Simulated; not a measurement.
# Hf4Ni4O12, PBE +U: a self-consistent calculation at fixed positions

Program: an electronic-structure code (development build), plane waves with its own PAW datasets. The cell is a known structure type with other elements put in, at an estimated volume. It was generated, and needn't be a real material.

## Input

Lengths are in Å, energies in eV and positions fractional. Keys for the starting density, mixing and convergence are left out.

```yaml
crystal:
  lattice:
    - [2.62920475, 1.51797096, 4.36401246]
    - [-2.62920475, 4.55390583, 0.0]
    - [2.62920475, 7.5898407, -4.36401246]
  atoms:
    - { symbol: Hf, position: [0.0, 0.0, 0.0] }
    - { symbol: Hf, position: [0.5, 0.0, 0.5] }
    - { symbol: Hf, position: [0.0, 0.5, 0.5] }
    - { symbol: Hf, position: [0.5, 0.5, 0.0] }
    - { symbol: Ni, position: [0.44472, 0.22236, 0.77764] }
    - { symbol: Ni, position: [0.94472, 0.22236, 0.27764] }
    - { symbol: Ni, position: [0.44472, 0.72236, 0.27764] }
    - { symbol: Ni, position: [0.94472, 0.72236, 0.77764] }
    - { symbol: O, position: [0.13313, 0.52224, 0.27011] }
    - { symbol: O, position: [0.63313, 0.52224, 0.77011] }
    - { symbol: O, position: [0.40028, 0.40324, 0.53726] }
    - { symbol: O, position: [0.90028, 0.40324, 0.03726] }
    - { symbol: O, position: [0.19263, 0.93754, 0.32961] }
    - { symbol: O, position: [0.69263, 0.93754, 0.82961] }
    - { symbol: O, position: [0.40028, 0.02224, 0.03726] }
    - { symbol: O, position: [0.90028, 0.02224, 0.53726] }
    - { symbol: O, position: [0.19263, 0.90324, 0.82961] }
    - { symbol: O, position: [0.69263, 0.90324, 0.32961] }
    - { symbol: O, position: [0.13313, 0.43754, 0.77011] }
    - { symbol: O, position: [0.63313, 0.43754, 0.27011] }
kpoints:
  mp_grid: { grid: [4, 4, 3], shift: [0.5, 0.0, 0.0] }
magnetization:
  spin_polarized: true
scf:
  occupations: { method: fermi_dirac }
hamiltonian:
  pseudopotentials: { kind: paw }
  xc: pbe
  hubbard:
    projectors: all-electron-ortho-atomic
    sites: [{ species: Ni, l: d, u: 5.59, j: 0.62 }]
basis:
  ecutwfc: 420
```

## Result

- Free energy: -93053.7926 eV per cell, -4652.6896 eV per atom (its zero depends on the PAW datasets)
- Energy extrapolated to zero smearing: -93053.7925 eV per cell
- Valence electrons: 248
- k-points at the start of the run: 24 (the crystal's symmetry wasn't imposed)
- Spin: collinear

Electrons near each atom are the smooth valence density's integral over a sphere (radii in Å: Hf 1.40, Ni 1.38, O 0.95). The spheres may overlap, only waves up to 11 Å⁻¹ are summed, and the values aren't ionic charges. The spin moments are the program's own, from other spheres that don't overlap.

| Atom | Electrons | Spin moment, μB |
|---|---|---|
| Hf 1 | 23.82 | 0.00 |
| Hf 2 | 23.82 | 0.00 |
| Hf 3 | 23.82 | 0.00 |
| Hf 4 | 23.82 | 0.00 |
| Ni 5 | 19.06 | -1.53 |
| Ni 6 | 19.06 | -1.53 |
| Ni 7 | 19.06 | 1.53 |
| Ni 8 | 19.06 | 1.53 |
| O 9 | 5.78 | 0.00 |
| O 10 | 5.78 | 0.00 |
| O 11 | 5.78 | 0.00 |
| O 12 | 5.78 | 0.00 |
| O 13 | 5.78 | 0.00 |
| O 14 | 5.78 | 0.00 |
| O 15 | 5.78 | 0.00 |
| O 16 | 5.78 | 0.00 |
| O 17 | 5.78 | 0.00 |
| O 18 | 5.78 | 0.00 |
| O 19 | 5.78 | 0.00 |
| O 20 | 5.78 | 0.00 |

Long-wave Fourier components of the smooth valence density, as its integral over the cell times exp(-iG·r), in electrons:

| h k l | d, Å | Re | Im |
|---|---|---|---|
| 0 0 2 | 3.738 | 9.93 | 33.3 |
| 1 -1 -1 | 3.738 | 9.93 | -33.3 |
| 1 1 1 | 3.738 | 9.93 | -33.3 |
| 1 1 -1 | 2.658 | 93.8 | 20.6 |
| 2 0 0 | 2.658 | 93.8 | 20.6 |
| 1 -1 -3 | 2.658 | 93.8 | 20.6 |
| 1 -1 1 | 2.629 | 95.4 | 0.00 |
| 0 2 2 | 2.629 | 95.4 | 0.00 |
| 1 1 3 | 2.629 | 95.4 | 0.00 |
| 0 1 -2 | 2.252 | 15.2 | -13.0 |
| 2 -1 0 | 2.252 | -15.2 | 13.0 |
| 2 1 2 | 2.252 | 15.2 | -13.0 |
| 1 2 1 | 2.252 | -15.2 | 13.0 |
| 0 1 4 | 2.252 | -15.2 | -13.0 |

This state isn't known to be the ground state.
